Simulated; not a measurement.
# K2C2, B3LYP5: a self-consistent calculation at fixed positions

Program: an electronic-structure code (development build), plane waves with its own PAW datasets. The cell is a known structure type with other elements put in, at an estimated volume. It was generated, and needn't be a real material.

## Input

Lengths are in Å, energies in eV and positions fractional. Keys for the starting density, mixing and convergence are left out.

```yaml
crystal:
  lattice:
    - [-2.439644, 3.727456, 3.136661]
    - [4.879289, 0.0, 0.0]
    - [2.439644, 3.727456, -3.136661]
  atoms:
    - { symbol: K, position: [0.2446, 0.0, 0.2446] }
    - { symbol: K, position: [0.7554, 0.0, 0.7554] }
    - { symbol: C, position: [0.3886, 0.3886, 0.6114] }
    - { symbol: C, position: [0.6114, 0.6114, 0.3886] }
kpoints:
  mp_grid: { grid: [2, 3, 2], shift: [0, 0, 0] }
magnetization:
  spin_polarized: false
scf:
  occupations: { method: gaussian, width: 0.017 }
hamiltonian:
  pseudopotentials: { kind: paw }
  xc: b3lyp5
basis:
  ecutwfc: 420
```

## Result

The hybrid ran on the mesh above. Its free energy and density were then corrected to a 4×5×4 mesh, by adding the change that a BLYP run showed between the two meshes.

- Free energy: -3585.8324 eV per cell, -896.4581 eV per atom (its zero depends on the PAW datasets)
- Valence electrons: 26
- k-points at the start of the run: 6
- Spin: not polarised

Electrons near each atom are the smooth valence density's integral over a sphere (radii in Å: K 1.40, C 1.06). The spheres may overlap, only waves up to 11 Å⁻¹ are summed, and the values aren't ionic charges.

| Atom | Electrons |
|---|---|
| K 1 | 7.83 |
| K 2 | 7.83 |
| C 3 | 3.83 |
| C 4 | 3.83 |

Long-wave Fourier components of the smooth valence density, as its integral over the cell times exp(-iG·r), in electrons:

| h k l | d, Å | Re | Im |
|---|---|---|---|
| 0 0 1 | 4.800 | -4.73 | 0.00 |
| 1 0 0 | 4.800 | -4.73 | 0.00 |
| 0 1 1 | 4.083 | 6.79 | 0.00 |
| 1 -1 0 | 4.083 | 6.79 | 0.00 |
| 0 1 0 | 3.852 | 7.72 | 0.00 |
| 1 -1 -1 | 3.852 | 7.72 | 0.00 |
| 1 0 1 | 3.728 | -6.02 | 0.00 |
| 1 0 -1 | 3.137 | 11.2 | 0.00 |
| 0 1 2 | 2.679 | -12.0 | 0.00 |
| 1 1 1 | 2.679 | -12.0 | 0.00 |
| 1 -1 1 | 2.679 | -12.0 | 0.00 |
| 2 -1 0 | 2.679 | -12.0 | 0.00 |
| 1 -1 -2 | 2.487 | 0.73 | 0.00 |
| 2 -1 -1 | 2.487 | 0.73 | 0.00 |

This state isn't known to be the ground state.
